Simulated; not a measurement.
# PtBr6, BLYP: a self-consistent calculation at fixed positions

Program: an electronic-structure code (development build), plane waves with its own PAW datasets. The system is an isolated atom, molecule or cluster in a periodic box.

## Input

Lengths are in Å, energies in eV and positions fractional. Keys for the starting density, mixing and convergence are left out.

```yaml
crystal:
  lattice:
    - [15.318489, 0.0, 0.0]
    - [0.0, 15.318489, 0.0]
    - [0.0, 0.0, 15.318489]
  atoms:
    - { symbol: Pt, position: [0.5, 0.5, 0.5] }
    - { symbol: Br, position: [0.656026338, 0.5, 0.5] }
    - { symbol: Br, position: [0.5, 0.656026338, 0.5] }
    - { symbol: Br, position: [0.343973662, 0.5, 0.5] }
    - { symbol: Br, position: [0.5, 0.343973662, 0.5] }
    - { symbol: Br, position: [0.5, 0.5, 0.656026338] }
    - { symbol: Br, position: [0.5, 0.5, 0.343973662] }
  symmetry: { detect: false, time_reversal: true }
kpoints:
  mp_grid: { grid: [1, 1, 1], shift: [0.0, 0.0, 0.0] }
magnetization:
  spin_polarized: false
scf:
  occupations: { method: fermi_dirac }
  lower_state_search: "off"
hamiltonian:
  pseudopotentials: { kind: paw }
  xc: blyp
basis:
  ecutwfc: 420
```

## Result

- Free energy: -29317.8659 eV per cell, -4188.2666 eV per atom (its zero depends on the PAW datasets)
- Energy extrapolated to zero smearing: -29317.6391 eV per cell
- Valence electrons: 60
- k-points at the start of the run: 1
- Spin: not polarised

Electrons near each atom are the smooth valence density's integral over a sphere (radii in Å: Pt 1.40, Br 1.40). The spheres may overlap, only waves up to 11 Å⁻¹ are summed, and the values aren't ionic charges.

| Atom | Electrons |
|---|---|
| Pt 1 | 17.34 |
| Br 2 | 6.02 |
| Br 3 | 6.02 |
| Br 4 | 6.02 |
| Br 5 | 6.02 |
| Br 6 | 6.02 |
| Br 7 | 6.02 |

Long-wave Fourier components of the smooth valence density, as its integral over the cell times exp(-iG·r), in electrons:

| h k l | d, Å | Re | Im |
|---|---|---|---|
| 0 0 1 | 15.319 | -52.1 | 0.00 |
| 0 1 0 | 15.319 | -52.1 | 0.00 |
| 1 0 0 | 15.319 | -52.1 | 0.00 |
| 0 1 1 | 10.832 | 44.7 | 0.00 |
| 0 1 -1 | 10.832 | 44.7 | 0.00 |
| 1 0 1 | 10.832 | 44.7 | 0.00 |
| 1 0 -1 | 10.832 | 44.7 | 0.00 |
| 1 1 0 | 10.832 | 44.7 | 0.00 |
| 1 -1 0 | 10.832 | 44.7 | 0.00 |
| 1 1 1 | 8.844 | -37.8 | 0.00 |
| 1 1 -1 | 8.844 | -37.8 | 0.00 |
| 1 -1 1 | 8.844 | -37.8 | 0.00 |
| 1 -1 -1 | 8.844 | -37.8 | 0.00 |
| 0 0 2 | 7.659 | 36.0 | 0.00 |

This state isn't known to be the ground state.
